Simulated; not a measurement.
# Zr2Cs2Br6, PBE: a self-consistent calculation at fixed positions

Program: an electronic-structure code (development build), plane waves with its own PAW datasets. The cell is a known structure type with other elements put in, at an estimated volume. It was generated, and needn't be a real material.

## Input

Lengths are in Å, energies in eV and positions fractional. Keys for the starting density, mixing and convergence are left out.

```yaml
crystal:
  lattice:
    - [3.770951, 6.531476, 0.0]
    - [-3.770951, 6.531476, 0.0]
    - [0.0, 0.0, 6.296541]
  atoms:
    - { symbol: Zr, position: [0.0, 0.0, 0.0] }
    - { symbol: Zr, position: [0.0, 0.0, 0.5] }
    - { symbol: Cs, position: [0.3333, 0.3334, 0.75] }
    - { symbol: Cs, position: [0.6666, 0.6667, 0.25] }
    - { symbol: Br, position: [0.16, 0.16, 0.25] }
    - { symbol: Br, position: [0.84, 0.32, 0.75] }
    - { symbol: Br, position: [0.68, 0.16, 0.25] }
    - { symbol: Br, position: [0.84, 0.84, 0.75] }
    - { symbol: Br, position: [0.16, 0.68, 0.25] }
    - { symbol: Br, position: [0.32, 0.84, 0.75] }
kpoints:
  mp_grid: { grid: [3, 3, 3], shift: [0.0, 0.0, 0.0] }
magnetization:
  spin_polarized: false
scf:
  occupations: { method: fermi_dirac }
  lower_state_search: "off"
hamiltonian:
  pseudopotentials: { kind: paw }
  xc: pbe
basis:
  ecutwfc: 420
```

## Result

- Free energy: -36420.9129 eV per cell, -3642.0913 eV per atom (its zero depends on the PAW datasets)
- Energy extrapolated to zero smearing: -36420.7604 eV per cell
- Valence electrons: 84
- k-points at the start of the run: 8
- Spin: not polarised

Electrons near each atom are the smooth valence density's integral over a sphere (radii in Å: Zr 1.40, Cs 1.40, Br 1.40). The spheres may overlap, only waves up to 11 Å⁻¹ are summed, and the values aren't ionic charges.

| Atom | Electrons |
|---|---|
| Zr 1 | 10.35 |
| Zr 2 | 10.35 |
| Cs 3 | 6.69 |
| Cs 4 | 6.69 |
| Br 5 | 6.23 |
| Br 6 | 6.23 |
| Br 7 | 6.23 |
| Br 8 | 6.23 |
| Br 9 | 6.23 |
| Br 10 | 6.23 |

Long-wave Fourier components of the smooth valence density, as its integral over the cell times exp(-iG·r), in electrons:

| h k l | d, Å | Re | Im |
|---|---|---|---|
| 0 1 0 | 6.532 | 20.9 | 0.00 |
| 1 0 0 | 6.532 | 20.9 | 0.00 |
| 1 1 0 | 6.532 | 20.9 | 0.00 |
| 0 1 1 | 4.533 | 1.66 | 0.00 |
| 0 1 -1 | 4.533 | -1.66 | 0.00 |
| 1 0 1 | 4.533 | 1.66 | 0.00 |
| 1 0 -1 | 4.533 | -1.66 | 0.00 |
| 1 1 1 | 4.533 | -1.66 | 0.00 |
| 1 1 -1 | 4.533 | 1.66 | 0.00 |
| 1 -1 0 | 3.771 | 15.7 | 0.01 |
| 1 2 0 | 3.771 | 15.7 | 0.00 |
| 2 1 0 | 3.771 | 15.7 | 0.00 |
| 0 2 0 | 3.266 | -0.13 | 0.00 |
| 2 0 0 | 3.266 | -0.13 | 0.00 |

This state isn't known to be the ground state.
